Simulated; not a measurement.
# K4O6Pb4, PBE: a self-consistent calculation at fixed positions

Program: an electronic-structure code (development build), plane waves with its own PAW datasets. The cell is strained, with displaced atoms. It was generated, and needn't be a real material.

## Input

Lengths are in Å, energies in eV and positions fractional. Keys for the starting density, mixing and convergence are left out.

```yaml
crystal:
  lattice:
    - [-4.182109, 4.148513, 4.176207]
    - [4.119667, -4.188755, 4.154007]
    - [4.155776, 4.162421, -4.216449]
  atoms:
    - { symbol: K, position: [0.028726, 0.019175, 0.015683] }
    - { symbol: K, position: [0.549711, 0.008903, 0.475866] }
    - { symbol: K, position: [0.485803, 0.517977, 0.043047] }
    - { symbol: K, position: [0.031689, 0.448792, 0.491098] }
    - { symbol: O, position: [0.244127, 0.519486, 0.27382] }
    - { symbol: O, position: [0.758553, 0.978911, 0.244052] }
    - { symbol: O, position: [0.288372, 0.253941, 0.536286] }
    - { symbol: O, position: [0.191831, 0.725829, 0.955421] }
    - { symbol: O, position: [0.552391, 0.303072, 0.241819] }
    - { symbol: O, position: [0.97687, 0.234893, 0.717811] }
    - { symbol: Pb, position: [0.507196, 0.487784, 0.536861] }
    - { symbol: Pb, position: [0.497851, 0.015762, 0.969221] }
    - { symbol: Pb, position: [0.054416, 0.575272, 0.071958] }
    - { symbol: Pb, position: [0.014794, 0.992223, 0.480694] }
kpoints:
  mp_grid: { grid: [3, 3, 3], shift: [0.5, 0.0, 0.5] }
magnetization:
  spin_polarized: false
scf:
  occupations: { method: fermi_dirac }
  lower_state_search: "off"
hamiltonian:
  pseudopotentials: { kind: paw }
  xc: pbe
basis:
  ecutwfc: 420
```

## Result

- Free energy: -57179.2109 eV per cell, -4084.2294 eV per atom (its zero depends on the PAW datasets)
- Energy extrapolated to zero smearing: -57179.2107 eV per cell
- Valence electrons: 128
- k-points at the start of the run: 14
- Spin: not polarised

Electrons near each atom are the smooth valence density's integral over a sphere (radii in Å: K 1.40, O 0.95, Pb 1.40). The spheres may overlap, only waves up to 11 Å⁻¹ are summed, and the values aren't ionic charges.

| Atom | Electrons |
|---|---|
| K 1 | 7.86 |
| K 2 | 7.92 |
| K 3 | 7.91 |
| K 4 | 7.93 |
| O 5 | 5.74 |
| O 6 | 5.67 |
| O 7 | 5.83 |
| O 8 | 5.76 |
| O 9 | 5.61 |
| O 10 | 5.58 |
| Pb 11 | 12.33 |
| Pb 12 | 12.00 |
| Pb 13 | 12.76 |
| Pb 14 | 12.42 |

Long-wave Fourier components of the smooth valence density, as the integral over the cell of the density times exp(-iG·r), in electrons:

| h k l | d, Å | Re | Im |
|---|---|---|---|
| 1 0 -1 | 5.915 | -1.98 | -6.27 |
| 0 1 -1 | 5.912 | -2.37 | 13.0 |
| 1 -1 0 | 5.883 | 0.88 | 9.65 |
| 1 0 0 | 5.855 | 1.10 | -13.8 |
| 0 0 1 | 5.845 | -2.77 | -14.4 |
| 0 1 0 | 5.827 | -0.87 | -8.67 |
| 1 1 -1 | 4.165 | -22.7 | 6.42 |
| 1 -1 1 | 4.155 | -21.9 | -3.87 |
| 1 -1 -1 | 4.137 | -23.5 | -7.14 |
| 1 1 -2 | 3.420 | -1.17 | 0.75 |
| 2 0 -1 | 3.405 | 5.80 | -8.52 |
| 0 1 -2 | 3.404 | 8.49 | -8.60 |
| 2 -1 -1 | 3.403 | -1.45 | 7.84 |
| 1 -2 1 | 3.401 | 0.39 | -12.7 |

This state isn't known to be the ground state.
